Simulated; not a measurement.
# K2Sn2Sb2, PBE: a self-consistent calculation at fixed positions

Program: an electronic-structure code (development build), plane waves with its own PAW datasets. The cell is disordered. It was generated, and needn't be a real material.

## Input

Lengths are in Å, energies in eV and positions fractional. Keys for the starting density, mixing and convergence are left out.

```yaml
crystal:
  lattice:
    - [6.801015, -0.156327, -0.339459]
    - [-0.235408, 5.292208, 1.140775]
    - [-0.377957, 0.390797, 6.627603]
  atoms:
    - { symbol: K, position: [0.186018, 0.722667, 0.578003] }
    - { symbol: K, position: [0.527808, 0.647917, 0.108647] }
    - { symbol: Sn, position: [0.692949, 0.797799, 0.585158] }
    - { symbol: Sn, position: [0.521705, 0.234693, 0.71715] }
    - { symbol: Sb, position: [0.932672, 0.249638, 0.256174] }
    - { symbol: Sb, position: [0.968223, 0.121663, 0.832405] }
kpoints:
  mp_grid: { grid: [3, 4, 3], shift: [0.5, 0.5, 0.5] }
magnetization:
  spin_polarized: false
scf:
  occupations: { method: fermi_dirac }
  lower_state_search: "off"
hamiltonian:
  pseudopotentials: { kind: paw }
  xc: pbe
basis:
  ecutwfc: 420
```

## Result

- Free energy: -28093.0880 eV per cell, -4682.1813 eV per atom (its zero depends on the PAW datasets)
- Energy extrapolated to zero smearing: -28093.0305 eV per cell
- Valence electrons: 76
- k-points at the start of the run: 18
- Spin: not polarised

Electrons near each atom are the smooth valence density's integral over a sphere (radii in Å: K 1.40, Sn 1.40, Sb 1.40). The spheres may overlap, only waves up to 11 Å⁻¹ are summed, and the values aren't ionic charges.

| Atom | Electrons |
|---|---|
| K 1 | 7.86 |
| K 2 | 7.82 |
| Sn 3 | 12.14 |
| Sn 4 | 12.13 |
| Sb 5 | 12.94 |
| Sb 6 | 12.97 |

Long-wave Fourier components of the smooth valence density, as its integral over the cell times exp(-iG·r), in electrons:

| h k l | d, Å | Re | Im |
|---|---|---|---|
| 1 0 0 | 6.763 | 4.10 | 15.6 |
| 0 0 1 | 6.377 | -7.82 | 15.1 |
| 0 1 0 | 5.212 | 7.94 | -8.74 |
| 1 0 -1 | 4.866 | 3.49 | 6.27 |
| 0 1 1 | 4.686 | -0.07 | 0.05 |
| 1 0 1 | 4.443 | 3.15 | -9.19 |
| 1 -1 0 | 4.230 | 6.10 | 18.4 |
| 1 -1 -1 | 4.069 | -6.18 | -0.64 |
| 1 1 0 | 4.033 | 12.0 | -8.47 |
| 1 1 1 | 3.666 | -8.42 | -11.2 |
| 0 1 -1 | 3.597 | -1.43 | -20.6 |
| 2 0 0 | 3.382 | 18.7 | -3.21 |
| 1 1 -1 | 3.199 | 25.5 | -9.18 |
| 0 0 2 | 3.188 | -13.7 | -11.8 |

This state isn't known to be the ground state.
